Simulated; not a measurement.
# Lu2Ba2Cd2S6, a composed functional +U: a self-consistent calculation at fixed positions

Program: an electronic-structure code (development build), plane waves with its own PAW datasets. The cell is a known structure type with other elements put in, at an estimated volume. It was generated, and needn't be a real material.

## Input

Lengths are in Å, energies in eV and positions fractional. Keys for the starting density, mixing and convergence are left out.

```yaml
crystal:
  lattice:
    - [4.136048, 0.0, 0.0]
    - [2.068024, -6.847727, 0.0]
    - [0.0, 0.0, -10.597099]
  atoms:
    - { symbol: Lu, position: [0.0, 0.0, 0.0] }
    - { symbol: Lu, position: [0.0, 0.0, 0.5] }
    - { symbol: Ba, position: [0.74784, 0.50432, 0.75] }
    - { symbol: Ba, position: [0.25216, 0.49568, 0.25] }
    - { symbol: Cd, position: [0.47066, 0.05868, 0.75] }
    - { symbol: Cd, position: [0.52934, 0.94132, 0.25] }
    - { symbol: S, position: [0.36458, 0.27084, 0.9363] }
    - { symbol: S, position: [0.63542, 0.72916, 0.4363] }
    - { symbol: S, position: [0.63542, 0.72916, 0.0637] }
    - { symbol: S, position: [0.36458, 0.27084, 0.5637] }
    - { symbol: S, position: [0.0758, 0.8484, 0.75] }
    - { symbol: S, position: [0.9242, 0.1516, 0.25] }
kpoints:
  mp_grid: { grid: [5, 3, 2], shift: [0.0, 0.0, 0.0] }
magnetization:
  spin_polarized: false
scf:
  occupations: { method: fermi_dirac }
  lower_state_search: "off"
hamiltonian:
  pseudopotentials: { kind: paw }
  xc: { exchange: r2scan, correlation: pbesol }
  hubbard:
    projectors: all-electron-ortho-atomic
    sites: [{ species: Lu, l: f, u_eff: 2.08 }]
basis:
  ecutwfc: 500
```

## Result

- Free energy: -63485.5418 eV per cell, -5290.4618 eV per atom (its zero depends on the PAW datasets)
- Energy extrapolated to zero smearing: -63485.4251 eV per cell
- Valence electrons: 146
- k-points at the start of the run: 16
- Spin: not polarised

Electrons near each atom are the smooth valence density's integral over a sphere (radii in Å: Lu 1.40, Ba 1.40, Cd 1.40, S 1.32). The spheres may overlap, only waves up to 11 Å⁻¹ are summed, and the values aren't ionic charges.

| Atom | Electrons |
|---|---|
| Lu 1 | 22.74 |
| Lu 2 | 22.74 |
| Ba 3 | 7.37 |
| Ba 4 | 7.37 |
| Cd 5 | 18.94 |
| Cd 6 | 18.94 |
| S 7 | 5.40 |
| S 8 | 5.40 |
| S 9 | 5.40 |
| S 10 | 5.40 |
| S 11 | 5.48 |
| S 12 | 5.48 |

Eigenvalues of the Hubbard occupation matrices (for one spin):

- Lu 1 4f: 1.00 1.00 1.00 1.00 1.00 1.00 1.00
- Lu 2 4f: 1.00 1.00 1.00 1.00 1.00 1.00 1.00

Long-wave Fourier components of the smooth valence density, as its integral over the cell times exp(-iG·r), in electrons:

| h k l | d, Å | Re | Im |
|---|---|---|---|
| 0 1 0 | 6.848 | 67.2 | 0.00 |
| 0 1 1 | 5.751 | 12.0 | 0.00 |
| 0 1 -1 | 5.751 | -12.0 | 0.00 |
| 0 0 2 | 5.298 | -0.96 | 0.00 |
| 0 1 2 | 4.191 | 15.0 | 0.00 |
| 0 1 -2 | 4.191 | 15.0 | 0.00 |
| 1 0 0 | 3.959 | 4.94 | 0.00 |
| 1 1 0 | 3.959 | 4.94 | 0.00 |
| 1 0 1 | 3.709 | 3.71 | 0.00 |
| 1 0 -1 | 3.709 | -3.71 | 0.00 |
| 1 1 1 | 3.709 | -3.71 | 0.00 |
| 1 1 -1 | 3.709 | 3.71 | 0.00 |
| 0 2 0 | 3.424 | 51.9 | 0.00 |
| 0 2 1 | 3.258 | 12.4 | 0.00 |

This state isn't known to be the ground state.
